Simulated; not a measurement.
# Ge3As4, r2SCAN: a self-consistent calculation at fixed positions

Program: an electronic-structure code (development build), plane waves with its own PAW datasets. The cell is a crystal's, with a point defect. It was generated, and needn't be a real material.

## Input

Lengths are in Å, energies in eV and positions fractional. Keys for the starting density, mixing and convergence are left out.

```yaml
crystal:
  lattice:
    - [-2.664465, 2.66579, 5.276394]
    - [2.688688, -2.660843, 5.286032]
    - [2.69267, 2.67941, 0.007293]
  atoms:
    - { symbol: Ge, position: [0.00779, 0.005585, 0.014817] }
    - { symbol: Ge, position: [0.012789, 0.484505, 0.485365] }
    - { symbol: Ge, position: [0.506119, 0.491547, 0.991389] }
    - { symbol: As, position: [0.251222, 0.260907, 0.011149] }
    - { symbol: As, position: [0.235079, 0.741789, 0.468867] }
    - { symbol: As, position: [0.742629, 0.271837, 0.496671] }
    - { symbol: As, position: [0.756339, 0.734235, 0.019042] }
kpoints:
  mp_grid: { grid: [3, 3, 5], shift: [0.5, 0.0, 0.5] }
magnetization:
  spin_polarized: false
scf:
  occupations: { method: fermi_dirac }
  lower_state_search: "off"
hamiltonian:
  pseudopotentials: { kind: paw }
  xc: r2scan
basis:
  ecutwfc: 500
```

## Result

- Free energy: -32364.8082 eV per cell, -4623.5440 eV per atom (its zero depends on the PAW datasets)
- Energy extrapolated to zero smearing: -32364.7448 eV per cell
- Valence electrons: 102
- k-points at the start of the run: 23
- Spin: not polarised

Electrons near each atom are the smooth valence density's integral over a sphere (radii in Å: Ge 1.40, As 1.40). The spheres may overlap, only waves up to 11 Å⁻¹ are summed, and the values aren't ionic charges.

| Atom | Electrons |
|---|---|
| Ge 1 | 12.82 |
| Ge 2 | 13.06 |
| Ge 3 | 12.98 |
| As 4 | 14.06 |
| As 5 | 14.03 |
| As 6 | 14.07 |
| As 7 | 13.89 |

Long-wave Fourier components of the smooth valence density, as its integral over the cell times exp(-iG·r), in electrons:

| h k l | d, Å | Re | Im |
|---|---|---|---|
| 0 1 0 | 6.151 | -17.2 | -2.23 |
| 1 0 0 | 6.136 | 13.5 | -1.10 |
| 1 1 0 | 5.281 | 11.9 | -0.13 |
| 0 0 1 | 3.799 | 10.9 | -6.04 |
| 1 -1 0 | 3.776 | 10.9 | -2.66 |
| 0 1 1 | 3.241 | 12.4 | -0.14 |
| 1 0 -1 | 3.232 | -8.74 | 2.99 |
| 1 0 1 | 3.227 | -11.6 | -2.22 |
| 0 1 -1 | 3.223 | 7.88 | 0.33 |
| 1 2 0 | 3.194 | 8.59 | -0.60 |
| 2 1 0 | 3.188 | -6.03 | -0.17 |
| 1 1 1 | 3.089 | -11.0 | -0.58 |
| 1 1 -1 | 3.078 | -11.3 | -1.14 |
| 0 2 0 | 3.075 | -11.0 | 3.34 |

This state isn't known to be the ground state.
